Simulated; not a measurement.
# In4S4, PBE: a self-consistent calculation at fixed positions

Program: an electronic-structure code (development build), plane waves with its own PAW datasets. The cell is strained, with displaced atoms. It was generated, and needn't be a real material.

## Input

Lengths are in Å, energies in eV and positions fractional. Keys for the starting density, mixing and convergence are left out.

```yaml
crystal:
  lattice:
    - [3.902989, 0.020331, -0.028604]
    - [0.056667, 10.852531, 0.01692]
    - [-0.088368, 0.005746, 3.806763]
  atoms:
    - { symbol: In, position: [0.057508, 0.122473, 0.94537] }
    - { symbol: In, position: [0.488162, 0.611824, 0.584212] }
    - { symbol: In, position: [0.901352, 0.871095, 0.986629] }
    - { symbol: In, position: [0.550474, 0.363775, 0.447415] }
    - { symbol: S, position: [0.047844, 0.370634, 0.982687] }
    - { symbol: S, position: [0.43031, 0.870925, 0.50852] }
    - { symbol: S, position: [0.98565, 0.646708, 0.068032] }
    - { symbol: S, position: [0.519025, 0.106356, 0.486815] }
kpoints:
  mp_grid: { grid: [5, 2, 5], shift: [0.5, 0.5, 0.0] }
magnetization:
  spin_polarized: false
scf:
  occupations: { method: fermi_dirac }
  lower_state_search: "off"
hamiltonian:
  pseudopotentials: { kind: paw }
  xc: pbe
basis:
  ecutwfc: 420
```

## Result

- Free energy: -26001.7385 eV per cell, -3250.2173 eV per atom (its zero depends on the PAW datasets)
- Energy extrapolated to zero smearing: -26001.7106 eV per cell
- Valence electrons: 76
- k-points at the start of the run: 25
- Spin: not polarised

Electrons near each atom are the smooth valence density's integral over a sphere (radii in Å: In 1.40, S 1.32). The spheres may overlap, only waves up to 11 Å⁻¹ are summed, and the values aren't ionic charges.

| Atom | Electrons |
|---|---|
| In 1 | 11.47 |
| In 2 | 11.43 |
| In 3 | 11.52 |
| In 4 | 11.46 |
| S 5 | 5.34 |
| S 6 | 5.36 |
| S 7 | 5.38 |
| S 8 | 5.35 |

Long-wave Fourier components of the smooth valence density, as its integral over the cell times exp(-iG·r), in electrons:

| h k l | d, Å | Re | Im |
|---|---|---|---|
| 0 1 0 | 10.852 | 0.89 | 0.01 |
| 0 2 0 | 5.426 | -0.52 | 0.33 |
| 1 0 0 | 3.901 | -1.60 | 2.35 |
| 0 0 1 | 3.806 | 0.83 | 4.18 |
| 1 1 0 | 3.683 | 10.7 | 0.13 |
| 1 -1 0 | 3.659 | 16.8 | -0.50 |
| 0 3 0 | 3.617 | 1.08 | 0.14 |
| 0 1 1 | 3.595 | 11.4 | 3.19 |
| 0 1 -1 | 3.588 | 16.1 | -0.01 |
| 1 2 0 | 3.183 | -9.48 | -1.05 |
| 1 -2 0 | 3.152 | 5.94 | -0.10 |
| 0 2 1 | 3.121 | 4.98 | 1.33 |
| 0 2 -1 | 3.111 | -8.05 | -1.33 |
| 1 0 -1 | 2.767 | 31.1 | -0.36 |

This state isn't known to be the ground state.
